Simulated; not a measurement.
# Tm2F8Mo, PBE: a self-consistent calculation at fixed positions

Program: an electronic-structure code (development build), plane waves with its own PAW datasets. The cell is a crystal's, with a point defect. It was generated, and needn't be a real material.

## Input

Lengths are in Å, energies in eV and positions fractional. Keys for the starting density, mixing and convergence are left out.

```yaml
crystal:
  lattice:
    - [-3.742685, 3.745827, 3.30494]
    - [3.761002, -3.727383, 3.304795]
    - [3.774325, 3.759023, -3.283956]
  atoms:
    - { symbol: Tm, position: [0.887471, 0.101423, 0.756434] }
    - { symbol: Tm, position: [0.11564, 0.861255, 0.247205] }
    - { symbol: F, position: [0.612864, 0.175209, 0.437891] }
    - { symbol: F, position: [0.190441, 0.265337, 0.591922] }
    - { symbol: F, position: [0.241734, 0.192403, 0.07578] }
    - { symbol: F, position: [0.207097, 0.610479, 0.91342] }
    - { symbol: F, position: [0.395683, 0.831676, 0.559192] }
    - { symbol: F, position: [0.825702, 0.351445, 0.081385] }
    - { symbol: F, position: [0.748038, 0.814957, 0.938318] }
    - { symbol: F, position: [0.790176, 0.745083, 0.447906] }
    - { symbol: Mo, position: [0.626126, 0.366874, 0.244921] }
kpoints:
  mp_grid: { grid: [4, 4, 4], shift: [0.5, 0.0, 0.5] }
magnetization:
  spin_polarized: false
scf:
  occupations: { method: fermi_dirac }
  lower_state_search: "off"
hamiltonian:
  pseudopotentials: { kind: paw }
  xc: pbe
basis:
  ecutwfc: 420
```

## Result

- Free energy: -37253.0956 eV per cell, -3386.6451 eV per atom (its zero depends on the PAW datasets)
- Energy extrapolated to zero smearing: -37252.5702 eV per cell
- Valence electrons: 116
- k-points at the start of the run: 32
- Spin: not polarised

Electrons near each atom are the smooth valence density's integral over a sphere (radii in Å: Tm 1.40, F 0.96, Mo 1.40). The spheres may overlap, only waves up to 11 Å⁻¹ are summed, and the values aren't ionic charges.

| Atom | Electrons |
|---|---|
| Tm 1 | 20.75 |
| Tm 2 | 20.68 |
| F 3 | 6.74 |
| F 4 | 6.65 |
| F 5 | 6.77 |
| F 6 | 6.63 |
| F 7 | 6.67 |
| F 8 | 6.78 |
| F 9 | 6.67 |
| F 10 | 6.76 |
| Mo 11 | 13.22 |

Long-wave Fourier components of the smooth valence density, as its integral over the cell times exp(-iG·r), in electrons:

| h k l | d, Å | Re | Im |
|---|---|---|---|
| 0 0 1 | 5.340 | 0.81 | -9.61 |
| 1 -1 0 | 5.295 | 3.65 | -6.53 |
| 0 1 0 | 4.982 | 22.0 | -5.57 |
| 1 0 0 | 4.974 | 20.4 | 6.96 |
| 1 0 -1 | 4.955 | 19.3 | -8.15 |
| 0 1 -1 | 4.947 | -17.5 | -10.8 |
| 1 -1 -1 | 3.768 | 52.9 | -3.84 |
| 1 -1 1 | 3.752 | -50.2 | 8.00 |
| 1 1 -1 | 3.305 | 3.85 | 10.1 |
| 0 1 1 | 3.017 | 2.28 | 5.31 |
| 1 0 1 | 3.011 | 1.53 | 5.10 |
| 1 0 -2 | 2.999 | -7.43 | -1.07 |
| 1 -2 0 | 2.995 | -1.37 | 6.24 |
| 0 1 -2 | 2.993 | 0.26 | 4.90 |

This state isn't known to be the ground state.
